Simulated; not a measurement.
# Be4Li4P4, r2SCAN: a self-consistent calculation at fixed positions

Program: an electronic-structure code (development build), plane waves with its own PAW datasets. The cell is strained, with displaced atoms. It was generated, and needn't be a real material.

## Input

Lengths are in Å, energies in eV and positions fractional. Keys for the starting density, mixing and convergence are left out.

```yaml
crystal:
  lattice:
    - [3.600668, 0.018974, -6.225152]
    - [0.035473, 3.495884, 0.009893]
    - [3.685989, 0.051972, 6.276313]
  atoms:
    - { symbol: Be, position: [0.995737, 0.979247, 0.004359] }
    - { symbol: Be, position: [0.505017, 0.014363, 0.509302] }
    - { symbol: Be, position: [0.260322, 0.520403, 0.253855] }
    - { symbol: Be, position: [0.765116, 0.495613, 0.755048] }
    - { symbol: Li, position: [0.440525, 0.014207, 0.087969] }
    - { symbol: Li, position: [0.93108, 0.033584, 0.590575] }
    - { symbol: Li, position: [0.324388, 0.505526, 0.67249] }
    - { symbol: Li, position: [0.803995, 0.53025, 0.157882] }
    - { symbol: P, position: [0.114641, 0.015567, 0.343677] }
    - { symbol: P, position: [0.629044, 0.972797, 0.850896] }
    - { symbol: P, position: [0.108524, 0.50464, 0.882865] }
    - { symbol: P, position: [0.602284, 0.497713, 0.386705] }
kpoints:
  mp_grid: { grid: [3, 5, 3], shift: [0.0, 0.0, 0.0] }
magnetization:
  spin_polarized: false
scf:
  occupations: { method: fermi_dirac }
  lower_state_search: "off"
hamiltonian:
  pseudopotentials: { kind: paw }
  xc: r2scan
basis:
  ecutwfc: 500
```

## Result

- Free energy: -4237.8398 eV per cell, -353.1533 eV per atom (its zero depends on the PAW datasets)
- Energy extrapolated to zero smearing: -4237.8394 eV per cell
- Valence electrons: 40
- k-points at the start of the run: 23
- Spin: not polarised

Electrons near each atom are the smooth valence density's integral over a sphere (radii in Å: Be 1.31, Li 1.40, P 1.39). The spheres may overlap, only waves up to 11 Å⁻¹ are summed, and the values aren't ionic charges.

| Atom | Electrons |
|---|---|
| Be 1 | 2.16 |
| Be 2 | 2.14 |
| Be 3 | 2.11 |
| Be 4 | 2.16 |
| Li 5 | 2.74 |
| Li 6 | 2.78 |
| Li 7 | 2.73 |
| Li 8 | 2.78 |
| P 9 | 4.71 |
| P 10 | 4.79 |
| P 11 | 4.76 |
| P 12 | 4.80 |

Long-wave Fourier components of the smooth valence density, as the integral over the cell of the density times exp(-iG·r), in electrons:

| h k l | d, Å | Re | Im |
|---|---|---|---|
| 0 0 1 | 6.332 | 0.31 | 0.16 |
| 1 0 0 | 6.257 | -0.12 | 0.47 |
| 1 0 -1 | 6.250 | 2.78 | -0.05 |
| 1 0 1 | 3.643 | 0.11 | 0.60 |
| 1 0 -2 | 3.639 | -0.42 | 0.25 |
| 2 0 -1 | 3.596 | -0.07 | 0.08 |
| 0 1 0 | 3.495 | -0.07 | 0.20 |
| 0 0 2 | 3.166 | -1.15 | 1.35 |
| 2 0 0 | 3.128 | 1.24 | -2.42 |
| 2 0 -2 | 3.125 | -7.70 | -0.34 |
| 0 1 1 | 3.086 | -0.04 | 0.67 |
| 1 1 0 | 3.070 | -0.07 | -0.06 |
| 1 -1 -1 | 3.058 | 0.92 | 1.55 |
| 1 1 -1 | 3.044 | -0.97 | 1.83 |

This state isn't known to be the ground state.
